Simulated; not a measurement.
# Li2PbGaS4Bi, a composed functional: a self-consistent calculation at fixed positions

Program: an electronic-structure code (development build), plane waves with its own PAW datasets. The cell is a crystal's, with a point defect. It was generated, and needn't be a real material.

## Input

Lengths are in Å, energies in eV and positions fractional. Keys for the starting density, mixing and convergence are left out.

```yaml
crystal:
  lattice:
    - [-3.550999, 3.466246, 4.081996]
    - [3.48847, -3.563513, 4.111023]
    - [3.556293, 3.568808, -4.163271]
  atoms:
    - { symbol: Li, position: [0.743735, 0.254951, 0.494886] }
    - { symbol: Li, position: [0.235052, 0.745707, 0.486962] }
    - { symbol: Pb, position: [0.480089, 0.469821, 0.969177] }
    - { symbol: Ga, position: [0.002108, 0.009333, 0.006794] }
    - { symbol: S, position: [0.367896, 0.352806, 0.378519] }
    - { symbol: S, position: [0.644548, 0.035107, 0.971847] }
    - { symbol: S, position: [0.949105, 0.952827, 0.602595] }
    - { symbol: S, position: [0.013058, 0.616826, 0.983929] }
    - { symbol: Bi, position: [0.316166, 0.99726, 0.344974] }
kpoints:
  mp_grid: { grid: [4, 4, 4], shift: [0.5, 0.5, 0.5] }
magnetization:
  spin_polarized: false
scf:
  occupations: { method: fermi_dirac, width: 0.0339 }
  lower_state_search: "off"
hamiltonian:
  pseudopotentials: { kind: paw }
  xc: { exchange: { slater: 0.29, b88: 0.71 }, correlation: pbe }
total_charge: 2
basis:
  ecutwfc: 420
```

## Result

- Free energy: -31868.1104 eV per cell, -3540.9012 eV per atom (its zero depends on the PAW datasets)
- Energy extrapolated to zero smearing: -31868.1104 eV per cell
- Valence electrons: 70
- k-points at the start of the run: 32
- Spin: not polarised

Electrons near each atom are the smooth valence density's integral over a sphere (radii in Å: Li 1.40, Pb 1.40, Ga 1.40, S 1.32, Bi 1.40). The spheres may overlap, only waves up to 11 Å⁻¹ are summed, and the values aren't ionic charges.

| Atom | Electrons |
|---|---|
| Li 1 | 2.69 |
| Li 2 | 2.85 |
| Pb 3 | 11.60 |
| Ga 4 | 12.39 |
| S 5 | 5.50 |
| S 6 | 5.11 |
| S 7 | 5.05 |
| S 8 | 5.36 |
| Bi 9 | 13.35 |

Long-wave Fourier components of the smooth valence density, as its integral over the cell times exp(-iG·r), in electrons:

| h k l | d, Å | Re | Im |
|---|---|---|---|
| 0 1 -1 | 5.399 | -3.53 | 8.01 |
| 1 0 -1 | 5.381 | 16.1 | 3.01 |
| 0 1 0 | 5.301 | 15.0 | -2.73 |
| 1 0 0 | 5.275 | -1.19 | -10.8 |
| 0 0 1 | 4.980 | 12.4 | -7.18 |
| 1 -1 0 | 4.974 | 14.0 | -11.0 |
| 1 1 -1 | 4.095 | 18.9 | 2.75 |
| 1 -1 -1 | 3.522 | 21.3 | 1.49 |
| 1 -1 1 | 3.517 | 6.90 | 8.83 |
| 1 1 -2 | 3.206 | 15.0 | 14.0 |
| 0 2 -1 | 3.171 | 15.8 | -2.61 |
| 2 0 -1 | 3.152 | 17.8 | -15.5 |
| 1 1 0 | 3.122 | 15.6 | 3.34 |
| 0 1 -2 | 2.966 | -2.37 | -0.92 |

This state isn't known to be the ground state.
